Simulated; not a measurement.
# Li6La2Bi4, PBEsol: a self-consistent calculation at fixed positions

Program: an electronic-structure code (development build), plane waves with its own PAW datasets. The cell is a slab in vacuum. It was generated, and needn't be a real material.

## Input

Lengths are in Å, energies in eV and positions fractional. Keys for the starting density, mixing and convergence are left out.

```yaml
crystal:
  lattice:
    - [9.12487, 0.0, 0.0]
    - [-1.273305, 4.755755, 0.0]
    - [0.0, 0.0, 23.37596294]
  atoms:
    - { symbol: Li, position: [0.507019, 0.857684, 0.4321068] }
    - { symbol: Li, position: [0.293398, 0.313957, 0.58523058] }
    - { symbol: Li, position: [0.08497, 0.654602, 0.47915393] }
    - { symbol: Li, position: [0.909441, 0.007935, 0.63637862] }
    - { symbol: Li, position: [0.335215, 0.302327, 0.44443738] }
    - { symbol: Li, position: [0.115295, 0.64154, 0.61489664] }
    - { symbol: La, position: [0.943038, 0.118018, 0.39173267] }
    - { symbol: La, position: [0.74726, 0.478692, 0.52852372] }
    - { symbol: Bi, position: [0.232195, 0.677176, 0.36362138] }
    - { symbol: Bi, position: [0.004059, 0.145069, 0.51470294] }
    - { symbol: Bi, position: [0.686038, 0.451245, 0.37922674] }
    - { symbol: Bi, position: [0.460994, 0.830085, 0.53919887] }
kpoints:
  mp_grid: { grid: [2, 4, 1], shift: [0.5, 0.5, 0.0] }
magnetization:
  spin_polarized: false
scf:
  occupations: { method: fermi_dirac }
  lower_state_search: "off"
hamiltonian:
  pseudopotentials: { kind: paw }
  xc: pbesol
efield:
  axis: 3
  dipole_correction: true
basis:
  ecutwfc: 420
```

## Result

- Free energy: -62510.5554 eV per cell, -5209.2130 eV per atom (its zero depends on the PAW datasets)
- Energy extrapolated to zero smearing: -62510.4129 eV per cell
- Valence electrons: 100
- k-points at the start of the run: 4
- Spin: not polarised

Electrons near each atom are the smooth valence density's integral over a sphere (radii in Å: Li 1.40, La 1.40, Bi 1.40). The spheres may overlap, only waves up to 11 Å⁻¹ are summed, and the values aren't ionic charges.

| Atom | Electrons |
|---|---|
| Li 1 | 2.69 |
| Li 2 | 2.46 |
| Li 3 | 2.77 |
| Li 4 | 2.34 |
| Li 5 | 2.44 |
| Li 6 | 2.37 |
| La 7 | 8.20 |
| La 8 | 8.12 |
| Bi 9 | 12.83 |
| Bi 10 | 13.08 |
| Bi 11 | 12.86 |
| Bi 12 | 12.91 |

Long-wave Fourier components of the smooth valence density, as its integral over the cell times exp(-iG·r), in electrons:

| h k l | d, Å | Re | Im |
|---|---|---|---|
| 0 0 1 | 23.376 | -83.7 | -18.3 |
| 0 0 2 | 11.688 | 45.2 | 22.1 |
| 1 0 0 | 8.814 | 6.94 | 1.50 |
| 1 0 1 | 8.248 | -5.28 | -3.33 |
| 1 0 -1 | 8.248 | -5.41 | -1.32 |
| 0 0 3 | 7.792 | -7.55 | -7.91 |
| 1 0 2 | 7.037 | 0.47 | 6.13 |
| 1 0 -2 | 7.037 | 3.37 | 1.34 |
| 0 0 4 | 5.844 | -10.8 | -14.9 |
| 1 0 3 | 5.838 | 3.85 | -7.78 |
| 1 0 -3 | 5.838 | -2.94 | 0.30 |
| 1 0 4 | 4.871 | -3.12 | 7.12 |
| 1 0 -4 | 4.871 | 3.74 | -3.63 |
| 0 1 0 | 4.756 | -5.99 | 3.38 |

This state isn't known to be the ground state.
